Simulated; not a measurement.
# RhFe, a composed functional: a self-consistent calculation at fixed positions

Program: an electronic-structure code (development build), plane waves with its own PAW datasets. The cell is strained, with displaced atoms. It was generated, and needn't be a real material.

## Input

Lengths are in Å, energies in eV and positions fractional. Keys for the starting density, mixing and convergence are left out.

```yaml
crystal:
  lattice:
    - [3.072983, -0.058692, 0.030825]
    - [-0.058692, 2.94891, 0.043933]
    - [0.030825, 0.043933, 2.975724]
  atoms:
    - { symbol: Rh, position: [0.509712, 0.502631, 0.516463], spin: 1.0 }
    - { symbol: Fe, position: [0.058601, 0.020614, 0.982486], spin: 4.0 }
kpoints:
  mp_grid: { grid: [4, 4, 4], shift: [0, 0, 0] }
magnetization:
  spin_polarized: true
scf:
  occupations: { method: fermi_dirac, width: 0.0248 }
hamiltonian:
  pseudopotentials: { kind: paw }
  xc:
    exchange: hjs_pbesol
    correlation: pbesol
    exx: { coeff: 0.237, omega: 0.259 }
basis:
  ecutwfc: 420
```

## Result

The hybrid ran on the mesh above. Its free energy and density were then corrected to a 6×6×6 mesh, by adding the change that a PBEsol run showed between the two meshes.

- Free energy: -10813.9250 eV per cell, -5406.9625 eV per atom (its zero depends on the PAW datasets)
- Valence electrons: 33
- k-points at the start of the run: 36
- Spin: collinear
- Total spin moment of the cell: about 4.5 μB

Electrons near each atom are the smooth valence density's integral over a sphere (radii in Å: Rh 1.40, Fe 1.40). The spheres may overlap, only waves up to 11 Å⁻¹ are summed, and the values aren't ionic charges. The spin moments are the program's own, from other spheres that don't overlap.

| Atom | Electrons | Spin moment, μB |
|---|---|---|
| Rh 1 | 16.48 | 1.08 |
| Fe 2 | 15.67 | 3.56 |

Long-wave Fourier components of the smooth valence density, as the integral over the cell of the density times exp(-iG·r), in electrons:

| h k l | d, Å | Re | Im |
|---|---|---|---|
| 1 0 0 | 3.071 | -0.22 | -3.49 |
| 0 0 1 | 2.974 | 0.62 | 2.35 |
| 0 1 0 | 2.946 | 0.56 | -1.28 |
| 1 -1 0 | 2.169 | 16.2 | -2.45 |
| 1 0 1 | 2.159 | 16.0 | -3.49 |
| 0 1 1 | 2.126 | 16.0 | -1.04 |
| 1 0 -1 | 2.114 | 14.9 | -3.71 |
| 1 1 0 | 2.085 | 14.6 | -4.67 |
| 0 1 -1 | 2.062 | 15.2 | -1.42 |
| 1 -1 -1 | 1.759 | 1.55 | -2.81 |
| 1 -1 1 | 1.746 | 1.99 | -0.15 |
| 1 1 1 | 1.737 | 1.56 | -1.79 |
| 1 1 -1 | 1.679 | 0.79 | -4.05 |
| 2 0 0 | 1.535 | 8.46 | -4.59 |

This state isn't known to be the ground state. The atoms' spin moments are those before the correction to the finer mesh.
